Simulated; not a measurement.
# Mn2O2, r2SCAN +U: a self-consistent calculation at fixed positions

Program: an electronic-structure code (development build), plane waves with its own PAW datasets. The cell is a known structure type with other elements put in, at an estimated volume. It was generated, and needn't be a real material.

## Input

Lengths are in Å, energies in eV and positions fractional. Keys for the starting density, mixing and convergence are left out.

```yaml
crystal:
  lattice:
    - [4.4071974, 2.2035987, 2.2035987]
    - [2.2035987, 4.4071974, 2.2035987]
    - [2.2035987, 2.2035987, 4.4071974]
  atoms:
    - { symbol: Mn, position: [0.0, 0.0, 0.0], spin: 5.0 }
    - { symbol: Mn, position: [0.5, 0.5, 0.5], spin: -5.0 }
    - { symbol: O, position: [0.25, 0.25, 0.25] }
    - { symbol: O, position: [0.75, 0.75, 0.75] }
kpoints:
  mp_grid: { grid: [7, 7, 7], shift: [0.5, 0.5, 0.5] }
magnetization:
  spin_polarized: true
scf:
  occupations: { method: fermi_dirac }
hamiltonian:
  pseudopotentials: { kind: paw }
  xc: r2scan
  hubbard:
    projectors: all-electron-ortho-atomic
    sites: [{ species: Mn, l: d, u_eff: 5.97 }]
basis:
  ecutwfc: 500
```

## Result

- Free energy: -8945.7160 eV per cell, -2236.4290 eV per atom (its zero depends on the PAW datasets)
- Energy extrapolated to zero smearing: -8945.7160 eV per cell
- Valence electrons: 42
- k-points at the start of the run: 44
- Spin: collinear
- Total spin moment of the cell: about 0.0 μB

Electrons near each atom are the smooth valence density's integral over a sphere (radii in Å: Mn 1.40, O 0.95). The spheres may overlap, only waves up to 11 Å⁻¹ are summed, and the values aren't ionic charges. The spin moments are the program's own, from other spheres that don't overlap.

| Atom | Electrons | Spin moment, μB |
|---|---|---|
| Mn 1 | 14.20 | 4.32 |
| Mn 2 | 14.20 | -4.32 |
| O 3 | 5.77 | 0.00 |
| O 4 | 5.77 | 0.00 |

Long-wave Fourier components of the smooth valence density, as its integral over the cell times exp(-iG·r), in electrons:

| h k l | d, Å | Re | Im |
|---|---|---|---|
| 2 2 2 | 2.545 | 10.6 | 0.00 |
| 0 1 1 | 2.545 | 10.6 | 0.00 |
| 1 0 1 | 2.545 | 10.6 | 0.00 |
| 1 1 0 | 2.545 | 10.6 | 0.00 |
| 1 2 1 | 2.204 | 23.6 | 0.00 |
| 2 1 1 | 2.204 | 23.6 | 0.00 |
| 1 1 2 | 2.204 | 23.6 | 0.00 |
| 3 3 2 | 1.558 | 15.2 | 0.00 |
| 3 2 3 | 1.558 | 15.2 | 0.00 |
| 1 -1 0 | 1.558 | 15.1 | 0.00 |
| 2 3 3 | 1.558 | 15.2 | 0.00 |
| 0 1 -1 | 1.558 | 15.1 | 0.00 |
| 1 0 -1 | 1.558 | 15.1 | 0.00 |
| 1 3 2 | 1.329 | 6.05 | 0.00 |

This state isn't known to be the ground state.
